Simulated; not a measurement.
# Pb6As2, r2SCAN: a self-consistent calculation at fixed positions

Program: an electronic-structure code (development build), plane waves with its own PAW datasets. The cell is a known structure type with other elements put in, at an estimated volume. It was generated, and needn't be a real material.

## Input

Lengths are in Å, energies in eV and positions fractional. Keys for the starting density, mixing and convergence are left out.

```yaml
crystal:
  lattice:
    - [5.218784, 0.0, 0.0]
    - [-2.609392, 4.519604, 0.0]
    - [0.0, 0.0, 9.164755]
  atoms:
    - { symbol: Pb, position: [0.0, 0.0, 0.2] }
    - { symbol: Pb, position: [0.0, 0.0, 0.8] }
    - { symbol: As, position: [0.3333, 0.6667, 0.29] }
    - { symbol: As, position: [0.6667, 0.3333, 0.71] }
    - { symbol: Pb, position: [0.3333, 0.6667, 0.58] }
    - { symbol: Pb, position: [0.6667, 0.3333, 0.42] }
    - { symbol: Pb, position: [0.3333, 0.6667, 0.96] }
    - { symbol: Pb, position: [0.6667, 0.3333, 0.04] }
kpoints:
  mp_grid: { grid: [4, 4, 2], shift: [0.0, 0.0, 0.5] }
magnetization:
  spin_polarized: false
scf:
  occupations: { method: gaussian, width: 0.0221 }
  lower_state_search: "off"
hamiltonian:
  pseudopotentials: { kind: paw }
  xc: r2scan
basis:
  ecutwfc: 500
```

## Result

- Free energy: -81252.4938 eV per cell, -10156.5617 eV per atom (its zero depends on the PAW datasets)
- Energy extrapolated to zero smearing: -81252.4923 eV per cell
- Valence electrons: 114
- k-points at the start of the run: 10
- Spin: not polarised

Electrons near each atom are the smooth valence density's integral over a sphere (radii in Å: Pb 1.40, As 1.40). The spheres may overlap, only waves up to 11 Å⁻¹ are summed, and the values aren't ionic charges.

| Atom | Electrons |
|---|---|
| Pb 1 | 11.98 |
| Pb 2 | 11.98 |
| As 3 | 13.97 |
| As 4 | 13.97 |
| Pb 5 | 12.05 |
| Pb 6 | 12.05 |
| Pb 7 | 12.07 |
| Pb 8 | 12.07 |

Long-wave Fourier components of the smooth valence density, as its integral over the cell times exp(-iG·r), in electrons:

| h k l | d, Å | Re | Im |
|---|---|---|---|
| 0 0 1 | 9.165 | 3.30 | 0.00 |
| 0 0 2 | 4.582 | -9.32 | 0.00 |
| 0 1 0 | 4.520 | -12.4 | 0.00 |
| 1 0 0 | 4.520 | -12.4 | 0.00 |
| 1 -1 0 | 4.520 | -12.4 | 0.00 |
| 0 1 1 | 4.053 | 15.7 | 0.00 |
| 0 1 -1 | 4.053 | 0.34 | 0.00 |
| 1 0 1 | 4.053 | 0.34 | 0.00 |
| 1 0 -1 | 4.053 | 15.7 | 0.00 |
| 1 -1 1 | 4.053 | 15.7 | 0.00 |
| 1 -1 -1 | 4.053 | 0.34 | 0.00 |
| 0 1 2 | 3.218 | -18.8 | 0.00 |
| 0 1 -2 | 3.218 | -11.3 | 0.00 |
| 1 0 2 | 3.218 | -11.3 | 0.00 |

This state isn't known to be the ground state.
